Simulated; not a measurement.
# AsB2, PBE: a self-consistent calculation at fixed positions

Program: an electronic-structure code (development build), plane waves with its own PAW datasets. The cell is a known structure type with other elements put in, at an estimated volume. It was generated, and needn't be a real material.

## Input

Lengths are in Å, energies in eV and positions fractional. Keys for the starting density, mixing and convergence are left out.

```yaml
crystal:
  lattice:
    - [1.541945, 2.670727, 0.0]
    - [-1.541945, 2.670727, 0.0]
    - [0.0, 0.0, 3.822293]
  atoms:
    - { symbol: As, position: [0.0, 0.0, 0.0] }
    - { symbol: B, position: [0.3333, 0.3334, 0.5] }
    - { symbol: B, position: [0.6666, 0.6667, 0.5] }
kpoints:
  mp_grid: { grid: [7, 7, 5], shift: [0.0, 0.0, 0.0] }
magnetization:
  spin_polarized: false
scf:
  occupations: { method: fermi_dirac, width: 0.0361 }
  lower_state_search: "off"
hamiltonian:
  pseudopotentials: { kind: paw }
  xc: pbe
basis:
  ecutwfc: 420
```

## Result

- Free energy: -5165.7435 eV per cell, -1721.9145 eV per atom (its zero depends on the PAW datasets)
- Energy extrapolated to zero smearing: -5165.7398 eV per cell
- Valence electrons: 21
- k-points at the start of the run: 48
- Spin: not polarised

Electrons near each atom are the smooth valence density's integral over a sphere (radii in Å: As 1.40, B 1.15). The spheres may overlap, only waves up to 11 Å⁻¹ are summed, and the values aren't ionic charges.

| Atom | Electrons |
|---|---|
| As 1 | 13.91 |
| B 2 | 3.09 |
| B 3 | 3.09 |

Long-wave Fourier components of the smooth valence density, as its integral over the cell times exp(-iG·r), in electrons:

| h k l | d, Å | Re | Im |
|---|---|---|---|
| 0 0 1 | 3.822 | 7.62 | 0.00 |
| 0 1 0 | 2.671 | 8.06 | 0.00 |
| 1 0 0 | 2.671 | 8.06 | 0.00 |
| 1 1 0 | 2.671 | 8.06 | 0.00 |
| 0 1 1 | 2.189 | 8.48 | 0.00 |
| 0 1 -1 | 2.189 | 8.48 | 0.00 |
| 1 0 1 | 2.189 | 8.48 | 0.00 |
| 1 0 -1 | 2.189 | 8.48 | 0.00 |
| 1 1 1 | 2.189 | 8.48 | 0.00 |
| 1 1 -1 | 2.189 | 8.48 | 0.00 |
| 0 0 2 | 1.911 | 7.83 | 0.00 |
| 0 1 2 | 1.554 | 5.21 | 0.00 |
| 0 1 -2 | 1.554 | 5.21 | 0.00 |
| 1 0 2 | 1.554 | 5.21 | 0.00 |

This state isn't known to be the ground state.
